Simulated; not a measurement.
# RuO3Bi, r2SCAN: a self-consistent calculation at fixed positions

Program: an electronic-structure code (development build), plane waves with its own PAW datasets. The cell is a known structure type with other elements put in, at an estimated volume. It was generated, and needn't be a real material.

## Input

Lengths are in Å, energies in eV and positions fractional. Keys for the starting density, mixing and convergence are left out.

```yaml
crystal:
  lattice:
    - [4.03299574, 0.0, 0.0]
    - [0.0, 4.03299574, 0.0]
    - [0.0, 0.0, 4.03299574]
  atoms:
    - { symbol: Ru, position: [0.0, 0.0, 0.0], spin: 5.0 }
    - { symbol: O, position: [0.5, 0.0, 0.0] }
    - { symbol: O, position: [0.0, 0.5, 0.0] }
    - { symbol: O, position: [0.0, 0.0, 0.5] }
    - { symbol: Bi, position: [0.5, 0.5, 0.5] }
kpoints:
  mp_grid: { grid: [5, 5, 5], shift: [0.0, 0.0, 0.0] }
magnetization:
  spin_polarized: true
scf:
  occupations: { method: fermi_dirac, width: 0.0987 }
hamiltonian:
  pseudopotentials: { kind: paw }
  xc: r2scan
basis:
  ecutwfc: 500
```

## Result

- Free energy: -20003.6163 eV per cell, -4000.7233 eV per atom (its zero depends on the PAW datasets)
- Energy extrapolated to zero smearing: -20003.5604 eV per cell
- Valence electrons: 49
- k-points at the start of the run: 10
- Spin: collinear
- Total spin moment of the cell: about 1.5 μB

Electrons near each atom are the smooth valence density's integral over a sphere (radii in Å: Ru 1.40, O 0.95, Bi 1.40). The spheres may overlap, only waves up to 11 Å⁻¹ are summed, and the values aren't ionic charges. The spin moments are the program's own, from other spheres that don't overlap.

| Atom | Electrons | Spin moment, μB |
|---|---|---|
| Ru 1 | 15.55 | 0.91 |
| O 2 | 5.67 | 0.09 |
| O 3 | 5.67 | 0.09 |
| O 4 | 5.67 | 0.09 |
| Bi 5 | 12.36 | 0.00 |

Long-wave Fourier components of the smooth valence density, as its integral over the cell times exp(-iG·r), in electrons:

| h k l | d, Å | Re | Im |
|---|---|---|---|
| 0 0 1 | 4.033 | 6.89 | 0.00 |
| 0 1 0 | 4.033 | 6.89 | 0.00 |
| 1 0 0 | 4.033 | 6.89 | 0.00 |
| 0 1 1 | 2.852 | 12.1 | 0.00 |
| 0 1 -1 | 2.852 | 12.1 | 0.00 |
| 1 0 1 | 2.852 | 12.1 | 0.00 |
| 1 0 -1 | 2.852 | 12.1 | 0.00 |
| 1 1 0 | 2.852 | 12.1 | 0.00 |
| 1 -1 0 | 2.852 | 12.1 | 0.00 |
| 1 1 1 | 2.329 | -9.30 | 0.00 |
| 1 1 -1 | 2.329 | -9.30 | 0.00 |
| 1 -1 1 | 2.329 | -9.30 | 0.00 |
| 1 -1 -1 | 2.329 | -9.30 | 0.00 |
| 0 0 2 | 2.017 | 19.5 | 0.00 |

This state isn't known to be the ground state.
